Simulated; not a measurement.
# Au2Y2S4, PBE: a self-consistent calculation at fixed positions

Program: an electronic-structure code (development build), plane waves with its own PAW datasets. The cell is a known structure type with other elements put in, at an estimated volume. It was generated, and needn't be a real material.

## Input

Lengths are in Å, energies in eV and positions fractional. Keys for the starting density, mixing and convergence are left out.

```yaml
crystal:
  lattice:
    - [1.986793, 3.441223, 0.0]
    - [-1.986793, 3.441223, 0.0]
    - [0.0, 0.0, 13.737259]
  atoms:
    - { symbol: Au, position: [0.3333, 0.3334, 0.25] }
    - { symbol: Au, position: [0.6666, 0.6667, 0.75] }
    - { symbol: "Y", position: [0.0, 0.0, 0.0] }
    - { symbol: "Y", position: [0.0, 0.0, 0.5] }
    - { symbol: S, position: [0.3333, 0.3334, 0.0816] }
    - { symbol: S, position: [0.6666, 0.6667, 0.5816] }
    - { symbol: S, position: [0.3333, 0.3334, 0.4184] }
    - { symbol: S, position: [0.6667, 0.6667, 0.9184] }
kpoints:
  mp_grid: { grid: [5, 5, 2], shift: [0.0, 0.0, 0.5] }
magnetization:
  spin_polarized: false
scf:
  occupations: { method: fermi_dirac }
  lower_state_search: "off"
hamiltonian:
  pseudopotentials: { kind: paw }
  xc: pbe
basis:
  ecutwfc: 420
```

## Result

- Free energy: -37612.8991 eV per cell, -4701.6124 eV per atom (its zero depends on the PAW datasets)
- Energy extrapolated to zero smearing: -37612.8990 eV per cell
- Valence electrons: 84
- k-points at the start of the run: 25
- Spin: not polarised

Electrons near each atom are the smooth valence density's integral over a sphere (radii in Å: Au 1.40, Y 1.40, S 1.32). The spheres may overlap, only waves up to 11 Å⁻¹ are summed, and the values aren't ionic charges.

| Atom | Electrons |
|---|---|
| Au 1 | 17.87 |
| Au 2 | 17.87 |
| Y 3 | 9.17 |
| Y 4 | 9.17 |
| S 5 | 5.67 |
| S 6 | 5.67 |
| S 7 | 5.67 |
| S 8 | 5.67 |

Long-wave Fourier components of the smooth valence density, as its integral over the cell times exp(-iG·r), in electrons:

| h k l | d, Å | Re | Im |
|---|---|---|---|
| 0 0 2 | 6.869 | -5.28 | 0.00 |
| 0 1 0 | 3.441 | -7.51 | 0.01 |
| 1 0 0 | 3.441 | -7.51 | -0.01 |
| 1 1 0 | 3.441 | -7.51 | 0.00 |
| 0 0 4 | 3.434 | 32.5 | 0.00 |
| 0 1 1 | 3.338 | -27.3 | 0.01 |
| 0 1 -1 | 3.338 | 27.3 | -0.01 |
| 1 0 1 | 3.338 | -27.3 | -0.01 |
| 1 0 -1 | 3.338 | 27.3 | 0.01 |
| 1 1 1 | 3.338 | 27.3 | 0.00 |
| 1 1 -1 | 3.338 | -27.3 | 0.00 |
| 0 1 2 | 3.077 | 19.9 | 0.00 |
| 0 1 -2 | 3.077 | 19.9 | 0.00 |
| 1 0 2 | 3.077 | 19.9 | 0.00 |

This state isn't known to be the ground state.
